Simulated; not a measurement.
# Al2F4Cl2Sb2, a composed functional: a self-consistent calculation at fixed positions

Program: an electronic-structure code (development build), plane waves with its own PAW datasets. The cell is a known structure type with other elements put in, then strained and with its atoms displaced. It was generated, and needn't be a real material.

## Input

Lengths are in Å, energies in eV and positions fractional. Keys for the starting density, mixing and convergence are left out.

```yaml
crystal:
  lattice:
    - [5.502133, 0.037387, -0.047066]
    - [2.71018, -5.984787, -0.005073]
    - [0.04437, 0.015913, -5.246504]
  atoms:
    - { symbol: Al, position: [0.861597, 0.260696, 0.745956] }
    - { symbol: Al, position: [0.116293, 0.712176, 0.238914] }
    - { symbol: F, position: [0.260809, 0.974944, 0.013485] }
    - { symbol: F, position: [0.699322, 0.04654, 0.502018] }
    - { symbol: F, position: [0.749, 0.974758, 0.993708] }
    - { symbol: F, position: [0.302207, 0.005613, 0.474037] }
    - { symbol: Cl, position: [0.252601, 0.526512, 0.752582] }
    - { symbol: Cl, position: [0.769551, 0.494857, 0.25037] }
    - { symbol: Sb, position: [0.575282, 0.852504, 0.752064] }
    - { symbol: Sb, position: [0.388883, 0.177713, 0.260534] }
kpoints:
  mp_grid: { grid: [4, 3, 4], shift: [0.0, 0.0, 0.5] }
magnetization:
  spin_polarized: false
scf:
  occupations: { method: fermi_dirac, width: 0.0758 }
  lower_state_search: "off"
hamiltonian:
  pseudopotentials: { kind: paw }
  xc: { exchange: { pbe: 0.11, rpw86: 0.89 }, correlation: pbe }
basis:
  ecutwfc: 420
```

## Result

- Free energy: -19592.9671 eV per cell, -1959.2967 eV per atom (its zero depends on the PAW datasets)
- Energy extrapolated to zero smearing: -19592.9281 eV per cell
- Valence electrons: 78
- k-points at the start of the run: 24
- Spin: not polarised

Electrons near each atom are the smooth valence density's integral over a sphere (radii in Å: Al 1.40, F 0.96, Cl 1.28, Sb 1.40). The spheres may overlap, only waves up to 11 Å⁻¹ are summed, and the values aren't ionic charges.

| Atom | Electrons |
|---|---|
| Al 1 | 1.69 |
| Al 2 | 1.72 |
| F 3 | 6.76 |
| F 4 | 6.79 |
| F 5 | 6.78 |
| F 6 | 6.91 |
| Cl 7 | 6.19 |
| Cl 8 | 6.19 |
| Sb 9 | 13.29 |
| Sb 10 | 13.58 |

Long-wave Fourier components of the smooth valence density, as its integral over the cell times exp(-iG·r), in electrons:

| h k l | d, Å | Re | Im |
|---|---|---|---|
| 0 1 0 | 6.003 | 26.3 | -0.58 |
| 0 0 1 | 5.246 | -0.37 | -1.21 |
| 1 0 0 | 5.027 | -21.3 | -2.13 |
| 1 1 0 | 4.976 | -21.9 | 0.26 |
| 0 1 -1 | 3.962 | 16.7 | 3.79 |
| 0 1 1 | 3.938 | -16.7 | 5.36 |
| 1 0 1 | 3.663 | -1.72 | -1.40 |
| 1 1 1 | 3.634 | 1.90 | 1.05 |
| 1 0 -1 | 3.597 | 8.83 | 1.89 |
| 1 1 -1 | 3.587 | 2.61 | -2.40 |
| 1 -1 0 | 3.257 | -6.68 | -0.57 |
| 1 2 0 | 3.216 | -5.18 | 0.39 |
| 0 2 0 | 3.002 | 18.3 | 0.40 |
| 1 -1 1 | 2.786 | -20.3 | -1.69 |

This state isn't known to be the ground state.
